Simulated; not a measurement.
# O3CrCe, r2SCAN +U: a self-consistent calculation at fixed positions

Program: an electronic-structure code (development build), plane waves with its own PAW datasets. The cell matches entry 4124862 of the Crystallography Open Database, at 1.025 times its volume per atom.

## Input

Lengths are in Å, energies in eV and positions fractional. Keys for the starting density, mixing and convergence are left out.

```yaml
crystal:
  lattice:
    - [3.922041, 0.0, 0.0]
    - [0.0, 3.922041, 0.0]
    - [0.0, 0.0, 3.922041]
  atoms:
    - { symbol: O, position: [0.5, 0.5, 0.0] }
    - { symbol: O, position: [0.0, 0.5, 0.5] }
    - { symbol: O, position: [0.5, 0.0, 0.5] }
    - { symbol: Cr, position: [0.5, 0.5, 0.5], spin: 3.0 }
    - { symbol: Ce, position: [0.0, 0.0, 0.0], spin: 1.0 }
kpoints:
  mp_grid: { grid: [5, 5, 5], shift: [0.0, 0.0, 0.0] }
magnetization:
  spin_polarized: true
scf:
  occupations: { method: gaussian, width: 0.2702 }
hamiltonian:
  pseudopotentials: { kind: paw }
  xc: r2scan
  hubbard:
    projectors: all-electron-ortho-atomic
    sites:
      - { species: Ce, l: f, u: 3.6, j: 0.47 }
      - { species: Cr, l: d, u: 3.51, j: 0.66 }
    double_counting: amf
basis:
  ecutwfc: 500
```

## Result

- Free energy: -11688.0175 eV per cell, -2337.6035 eV per atom (its zero depends on the PAW datasets)
- Energy extrapolated to zero smearing: -11688.0175 eV per cell
- Valence electrons: 44
- k-points at the start of the run: 63 (the crystal's symmetry wasn't imposed)
- Spin: collinear
- Total spin moment of the cell: about 4.0 μB

Electrons near each atom are the smooth valence density's integral over a sphere (radii in Å: O 0.95, Cr 1.40, Ce 1.40). The spheres may overlap, only waves up to 11 Å⁻¹ are summed, and the values aren't ionic charges. The spin moments are the program's own, from other spheres that don't overlap.

| Atom | Electrons | Spin moment, μB |
|---|---|---|
| O 1 | 5.76 | 0.10 |
| O 2 | 5.76 | 0.10 |
| O 3 | 5.76 | 0.10 |
| Cr 4 | 14.29 | 2.21 |
| Ce 5 | 9.13 | 0.98 |

Long-wave Fourier components of the smooth valence density, as the integral over the cell of the density times exp(-iG·r), in electrons:

| h k l | d, Å | Re | Im |
|---|---|---|---|
| 0 0 1 | 3.922 | -9.35 | 0.00 |
| 0 1 0 | 3.922 | -9.35 | 0.00 |
| 1 0 0 | 3.922 | -9.35 | 0.00 |
| 0 1 1 | 2.773 | 8.45 | 0.00 |
| 0 1 -1 | 2.773 | 8.46 | 0.00 |
| 1 0 1 | 2.773 | 8.45 | 0.00 |
| 1 0 -1 | 2.773 | 8.46 | 0.00 |
| 1 1 0 | 2.773 | 8.45 | 0.00 |
| 1 -1 0 | 2.773 | 8.46 | 0.00 |
| 1 1 1 | 2.264 | 5.72 | 0.00 |
| 1 1 -1 | 2.264 | 5.69 | 0.00 |
| 1 -1 1 | 2.264 | 5.69 | 0.00 |
| 1 -1 -1 | 2.264 | 5.69 | 0.00 |
| 0 0 2 | 1.961 | 16.8 | 0.00 |

This state isn't known to be the ground state. An open f shell has many self-consistent states, and a run often ends in a higher one.
